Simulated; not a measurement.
# Sb6Al4Lu6, BLYP: a self-consistent calculation at fixed positions

Program: an electronic-structure code (development build), plane waves with its own PAW datasets. The cell is a known structure type with other elements put in, then strained and with its atoms displaced. It was generated, and needn't be a real material.

## Input

Lengths are in Å, energies in eV and positions fractional. Keys for the starting density, mixing and convergence are left out.

```yaml
crystal:
  lattice:
    - [9.965122, -0.030012, -0.030999]
    - [-0.017134, 5.711815, 0.028862]
    - [-2.526332, 0.041543, 6.867856]
  atoms:
    - { symbol: Sb, position: [0.536206, 0.24704, 0.194563] }
    - { symbol: Sb, position: [0.464114, 0.749345, 0.812804] }
    - { symbol: Sb, position: [0.18094, 0.24772, 0.736035] }
    - { symbol: Sb, position: [0.822181, 0.757173, 0.255841] }
    - { symbol: Sb, position: [0.740947, 0.250118, 0.836033] }
    - { symbol: Sb, position: [0.250829, 0.755141, 0.156202] }
    - { symbol: Al, position: [0.653828, 0.99672, 0.024971] }
    - { symbol: Al, position: [0.337193, 0.4948, 0.971705] }
    - { symbol: Al, position: [0.342157, 0.999716, 0.980867] }
    - { symbol: Al, position: [0.658141, 0.504124, 0.033425] }
    - { symbol: Lu, position: [0.42556, 0.247599, 0.560634] }
    - { symbol: Lu, position: [0.576467, 0.744666, 0.442326] }
    - { symbol: Lu, position: [0.85323, 0.24596, 0.481521] }
    - { symbol: Lu, position: [0.152109, 0.752053, 0.523425] }
    - { symbol: Lu, position: [0.069641, 0.244281, 0.135407] }
    - { symbol: Lu, position: [0.93583, 0.760509, 0.863829] }
kpoints:
  mp_grid: { grid: [2, 3, 3], shift: [0.0, 0.0, 0.0] }
magnetization:
  spin_polarized: false
scf:
  occupations: { method: fermi_dirac }
  lower_state_search: "off"
hamiltonian:
  pseudopotentials: { kind: paw }
  xc: blyp
basis:
  ecutwfc: 420
```

## Result

- Free energy: -129698.5862 eV per cell, -8106.1616 eV per atom (its zero depends on the PAW datasets)
- Energy extrapolated to zero smearing: -129698.3640 eV per cell
- Valence electrons: 252
- k-points at the start of the run: 10
- Spin: not polarised

Electrons near each atom are the smooth valence density's integral over a sphere (radii in Å: Sb 1.40, Al 1.40, Lu 1.40). The spheres may overlap, only waves up to 11 Å⁻¹ are summed, and the values aren't ionic charges.

| Atom | Electrons |
|---|---|
| Sb 1 | 13.70 |
| Sb 2 | 13.71 |
| Sb 3 | 13.52 |
| Sb 4 | 13.52 |
| Sb 5 | 13.52 |
| Sb 6 | 13.57 |
| Al 7 | 2.87 |
| Al 8 | 2.80 |
| Al 9 | 2.88 |
| Al 10 | 2.81 |
| Lu 11 | 22.85 |
| Lu 12 | 22.83 |
| Lu 13 | 22.80 |
| Lu 14 | 22.81 |
| Lu 15 | 22.78 |
| Lu 16 | 22.79 |

Long-wave Fourier components of the smooth valence density, as its integral over the cell times exp(-iG·r), in electrons:

| h k l | d, Å | Re | Im |
|---|---|---|---|
| 1 0 0 | 9.342 | 7.46 | -1.14 |
| 0 0 1 | 6.860 | -26.8 | 1.11 |
| 1 0 -1 | 6.766 | 16.5 | -0.29 |
| 0 1 0 | 5.712 | 4.05 | -0.03 |
| 1 -1 0 | 4.878 | -2.36 | -0.69 |
| 1 1 0 | 4.868 | 8.08 | 0.61 |
| 1 0 1 | 4.790 | 28.3 | -0.78 |
| 2 0 -1 | 4.695 | 23.2 | -0.95 |
| 2 0 0 | 4.671 | 19.7 | -1.88 |
| 0 1 1 | 4.411 | 0.95 | 1.32 |
| 1 -1 -1 | 4.389 | -2.76 | 0.36 |
| 0 1 -1 | 4.368 | 1.47 | 1.54 |
| 1 1 -1 | 4.340 | 4.25 | -0.39 |
| 1 1 1 | 3.681 | -24.7 | 2.06 |

This state isn't known to be the ground state.
